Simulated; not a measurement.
# Sb3Ti2Ni, LDA +U: a self-consistent calculation at fixed positions

Program: an electronic-structure code (development build), plane waves with its own PAW datasets. The cell is a known structure type with other elements put in, at an estimated volume. It was generated, and needn't be a real material.

## Input

Lengths are in Å, energies in eV and positions fractional. Keys for the starting density, mixing and convergence are left out.

```yaml
crystal:
  lattice:
    - [3.87561, 0.0, 0.0]
    - [0.0, 3.87561, 0.0]
    - [0.0, 0.0, 8.538334]
  atoms:
    - { symbol: Sb, position: [0.0, 0.5, 0.3835] }
    - { symbol: Sb, position: [0.5, 0.0, 0.6165] }
    - { symbol: Ti, position: [0.0, 0.5, 0.7315] }
    - { symbol: Ti, position: [0.5, 0.0, 0.2685] }
    - { symbol: Sb, position: [0.5, 0.5, 0.0] }
    - { symbol: Ni, position: [0.0, 0.0, 0.0] }
kpoints:
  mp_grid: { grid: [5, 5, 2], shift: [0.5, 0.5, 0.5] }
magnetization:
  spin_polarized: false
scf:
  occupations: { method: fermi_dirac, width: 0.0148 }
  lower_state_search: "off"
hamiltonian:
  pseudopotentials: { kind: paw }
  xc: lda
  hubbard:
    projectors: all-electron-ortho-atomic
    sites: [{ species: Ti, l: d, u_eff: 3.8 }]
basis:
  ecutwfc: 420
```

## Result

- Free energy: -29675.1402 eV per cell, -4945.8567 eV per atom (its zero depends on the PAW datasets)
- Energy extrapolated to zero smearing: -29675.1372 eV per cell
- Valence electrons: 87
- k-points at the start of the run: 6
- Spin: not polarised

Electrons near each atom are the smooth valence density's integral over a sphere (radii in Å: Sb 1.40, Ti 1.40, Ni 1.38). The spheres may overlap, only waves up to 11 Å⁻¹ are summed, and the values aren't ionic charges.

| Atom | Electrons |
|---|---|
| Sb 1 | 13.23 |
| Sb 2 | 13.23 |
| Ti 3 | 10.64 |
| Ti 4 | 10.64 |
| Sb 5 | 13.20 |
| Ni 6 | 17.46 |

Eigenvalues of the Hubbard occupation matrices (for one spin):

- Ti 3 3d: 0.16 0.16 0.29 0.33 0.46
- Ti 4 3d: 0.16 0.16 0.29 0.33 0.46

Long-wave Fourier components of the smooth valence density, as its integral over the cell times exp(-iG·r), in electrons:

| h k l | d, Å | Re | Im |
|---|---|---|---|
| 0 0 1 | 8.538 | 7.97 | 0.00 |
| 0 0 2 | 4.269 | 11.6 | 0.00 |
| 0 1 0 | 3.876 | 4.40 | 0.00 |
| 1 0 0 | 3.876 | 4.40 | 0.00 |
| 0 1 1 | 3.529 | 4.57 | -2.62 |
| 0 1 -1 | 3.529 | 4.57 | 2.62 |
| 1 0 1 | 3.529 | 4.57 | 2.62 |
| 1 0 -1 | 3.529 | 4.57 | -2.62 |
| 0 1 2 | 2.869 | 4.82 | -13.8 |
| 0 1 -2 | 2.869 | 4.82 | 13.8 |
| 1 0 2 | 2.869 | 4.82 | 13.8 |
| 1 0 -2 | 2.869 | 4.82 | -13.8 |
| 0 0 3 | 2.846 | 36.5 | 0.00 |
| 1 1 0 | 2.740 | -8.54 | 0.00 |

This state isn't known to be the ground state.
